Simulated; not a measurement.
# F3La, r2SCAN: a self-consistent calculation at fixed positions

Program: an electronic-structure code (development build), plane waves with its own PAW datasets. The cell is strained, with displaced atoms. It was generated, and needn't be a real material.

## Input

Lengths are in Å, energies in eV and positions fractional. Keys for the starting density, mixing and convergence are left out.

```yaml
crystal:
  lattice:
    - [0.091607, 3.783287, -0.06066]
    - [3.770913, 0.091607, 0.023619]
    - [1.910655, 1.990365, -3.540656]
  atoms:
    - { symbol: F, position: [0.256707, 0.741021, 0.494603] }
    - { symbol: F, position: [0.809407, 0.288233, 0.513992] }
    - { symbol: La, position: [0.98724, 0.050802, 0.994816] }
    - { symbol: F, position: [0.478433, 0.506064, 0.051174] }
kpoints:
  mp_grid: { grid: [6, 5, 5], shift: [0.0, 0.0, 0.0] }
magnetization:
  spin_polarized: false
scf:
  occupations: { method: fermi_dirac }
  lower_state_search: "off"
hamiltonian:
  pseudopotentials: { kind: paw }
  xc: r2scan
basis:
  ecutwfc: 500
```

## Result

- Free energy: -8702.1958 eV per cell, -2175.5489 eV per atom (its zero depends on the PAW datasets)
- Energy extrapolated to zero smearing: -8702.1958 eV per cell
- Valence electrons: 32
- k-points at the start of the run: 76
- Spin: not polarised

Electrons near each atom are the smooth valence density's integral over a sphere (radii in Å: F 0.96, La 1.40). The spheres may overlap, only waves up to 11 Å⁻¹ are summed, and the values aren't ionic charges.

| Atom | Electrons |
|---|---|
| F 1 | 6.77 |
| F 2 | 6.77 |
| La 3 | 8.02 |
| F 4 | 6.75 |

Long-wave Fourier components of the smooth valence density, as its integral over the cell times exp(-iG·r), in electrons:

| h k l | d, Å | Re | Im |
|---|---|---|---|
| 0 0 1 | 3.521 | -1.24 | -1.37 |
| 1 0 1 | 3.374 | -3.62 | 2.23 |
| 0 1 0 | 3.340 | -3.11 | -1.09 |
| 0 1 1 | 3.304 | 1.36 | 0.44 |
| 1 0 0 | 3.287 | 0.66 | -0.79 |
| 1 1 1 | 2.735 | -0.80 | 1.27 |
| 1 -1 0 | 2.605 | -2.22 | 3.24 |
| 1 1 2 | 2.174 | 13.2 | -5.39 |
| 1 1 0 | 2.146 | 14.0 | -2.46 |
| 1 -1 1 | 2.126 | 14.3 | -1.12 |
| 1 -1 -1 | 2.064 | 13.5 | 1.81 |
| 1 0 2 | 2.022 | 0.19 | 1.57 |
| 0 1 -1 | 2.004 | -1.77 | -1.66 |
| 0 1 2 | 1.980 | -3.83 | 2.45 |

This state isn't known to be the ground state.
